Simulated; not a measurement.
# Pb4Mg4Ba2, a composed functional: a self-consistent calculation at fixed positions

Program: an electronic-structure code (development build), plane waves with its own PAW datasets. The cell is a slab in vacuum. It was generated, and needn't be a real material.

## Input

Lengths are in Å, energies in eV and positions fractional. Keys for the starting density, mixing and convergence are left out.

```yaml
crystal:
  lattice:
    - [12.322818, 0.0, 0.0]
    - [-0.092565, -5.107822, 0.0]
    - [0.0, 0.0, 20.0038914]
  atoms:
    - { symbol: Pb, position: [0.830776, 0.480671, 0.43400346] }
    - { symbol: Pb, position: [0.133265, 0.979622, 0.55258827] }
    - { symbol: Mg, position: [0.967039, 0.997443, 0.42491732] }
    - { symbol: Mg, position: [0.984434, 0.548417, 0.54555175] }
    - { symbol: Mg, position: [0.630363, 0.483896, 0.45454047] }
    - { symbol: Mg, position: [0.336044, 0.03263, 0.57156562] }
    - { symbol: Ba, position: [0.268737, 0.545539, 0.43346459] }
    - { symbol: Ba, position: [0.740209, 0.930867, 0.57508268] }
    - { symbol: Pb, position: [0.498515, 0.002528, 0.4442451] }
    - { symbol: Pb, position: [0.523227, 0.525734, 0.56802932] }
kpoints:
  mp_grid: { grid: [2, 4, 1], shift: [0.0, 0.0, 0.0] }
magnetization:
  spin_polarized: false
scf:
  occupations: { method: fermi_dirac }
  lower_state_search: "off"
hamiltonian:
  pseudopotentials: { kind: paw }
  xc: { exchange: { pbe: 0.61, b88: 0.39 }, correlation: pbesol }
efield:
  axis: 3
  dipole_correction: true
basis:
  ecutwfc: 420
```

## Result

- Free energy: -67403.3817 eV per cell, -6740.3382 eV per atom (its zero depends on the PAW datasets)
- Energy extrapolated to zero smearing: -67403.2741 eV per cell
- Valence electrons: 116
- k-points at the start of the run: 6
- Spin: not polarised

Electrons near each atom are the smooth valence density's integral over a sphere (radii in Å: Pb 1.40, Mg 1.40, Ba 1.40). The spheres may overlap, only waves up to 11 Å⁻¹ are summed, and the values aren't ionic charges.

| Atom | Electrons |
|---|---|
| Pb 1 | 12.17 |
| Pb 2 | 12.14 |
| Mg 3 | 8.72 |
| Mg 4 | 8.80 |
| Mg 5 | 9.11 |
| Mg 6 | 8.86 |
| Ba 7 | 7.31 |
| Ba 8 | 7.34 |
| Pb 9 | 12.05 |
| Pb 10 | 12.09 |

Long-wave Fourier components of the smooth valence density, as its integral over the cell times exp(-iG·r), in electrons:

| h k l | d, Å | Re | Im |
|---|---|---|---|
| 0 0 1 | 20.004 | -105 | 0.18 |
| 1 0 0 | 12.321 | -5.31 | 5.37 |
| 1 0 1 | 10.491 | 10.6 | -7.03 |
| 1 0 -1 | 10.491 | -1.18 | -2.47 |
| 0 0 2 | 10.002 | 76.9 | -0.18 |
| 1 0 2 | 7.765 | -14.2 | 6.11 |
| 1 0 -2 | 7.765 | 7.92 | 0.20 |
| 0 0 3 | 6.668 | -39.3 | -0.03 |
| 2 0 0 | 6.160 | 13.7 | 0.09 |
| 2 0 1 | 5.888 | -7.24 | 0.24 |
| 2 0 -1 | 5.888 | -18.7 | 1.18 |
| 1 0 3 | 5.864 | 15.9 | -2.41 |
| 1 0 -3 | 5.864 | -13.7 | -0.08 |
| 2 0 2 | 5.245 | 1.28 | -2.20 |

This state isn't known to be the ground state.
